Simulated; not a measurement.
# TiB2Os3, a composed functional: a self-consistent calculation at fixed positions

Program: an electronic-structure code (development build), plane waves with its own PAW datasets. The cell is a known structure type with other elements put in, at an estimated volume. It was generated, and needn't be a real material.

## Input

Lengths are in Å, energies in eV and positions fractional. Keys for the starting density, mixing and convergence are left out.

```yaml
crystal:
  lattice:
    - [5.258828, 0.0, 0.0]
    - [-2.629414, 4.55428, 0.0]
    - [0.0, 0.0, 2.833654]
  atoms:
    - { symbol: Ti, position: [0.0, 0.0, 0.0] }
    - { symbol: B, position: [0.3333, 0.6667, 0.0] }
    - { symbol: B, position: [0.6666, 0.3333, 0.0] }
    - { symbol: Os, position: [0.5, 0.0, 0.5] }
    - { symbol: Os, position: [0.5, 0.5, 0.5] }
    - { symbol: Os, position: [0.0, 0.5, 0.5] }
kpoints:
  mp_grid: { grid: [4, 4, 6], shift: [0.0, 0.0, 0.5] }
magnetization:
  spin_polarized: false
scf:
  occupations: { method: fermi_dirac }
  lower_state_search: "off"
hamiltonian:
  pseudopotentials: { kind: paw }
  xc:
    exchange: { pbe: { weight: 1.0, kappa: 0.646, mu: 0.1663 } }
    correlation: lyp
basis:
  ecutwfc: 420
```

## Result

- Free energy: -36647.4541 eV per cell, -6107.9090 eV per atom (its zero depends on the PAW datasets)
- Energy extrapolated to zero smearing: -36647.3700 eV per cell
- Valence electrons: 66
- k-points at the start of the run: 21
- Spin: not polarised

Electrons near each atom are the smooth valence density's integral over a sphere (radii in Å: Ti 1.40, B 1.15, Os 1.40). The spheres may overlap, only waves up to 11 Å⁻¹ are summed, and the values aren't ionic charges.

| Atom | Electrons |
|---|---|
| Ti 1 | 10.87 |
| B 2 | 3.96 |
| B 3 | 3.96 |
| Os 4 | 15.70 |
| Os 5 | 15.70 |
| Os 6 | 15.70 |

Long-wave Fourier components of the smooth valence density, as its integral over the cell times exp(-iG·r), in electrons:

| h k l | d, Å | Re | Im |
|---|---|---|---|
| 0 1 0 | 4.554 | -5.07 | 0.00 |
| 1 0 0 | 4.554 | -5.07 | 0.00 |
| 1 -1 0 | 4.554 | -5.07 | 0.00 |
| 0 0 1 | 2.834 | -16.1 | 0.00 |
| 1 1 0 | 2.629 | 0.88 | 0.00 |
| 1 -2 0 | 2.629 | 0.88 | 0.00 |
| 2 -1 0 | 2.629 | 0.88 | 0.00 |
| 0 1 1 | 2.406 | 11.8 | 0.00 |
| 0 1 -1 | 2.406 | 11.8 | 0.00 |
| 1 0 1 | 2.406 | 11.8 | 0.00 |
| 1 0 -1 | 2.406 | 11.8 | 0.00 |
| 1 -1 1 | 2.406 | 11.8 | 0.00 |
| 1 -1 -1 | 2.406 | 11.8 | 0.00 |
| 0 2 0 | 2.277 | 23.9 | 0.00 |

This state isn't known to be the ground state.
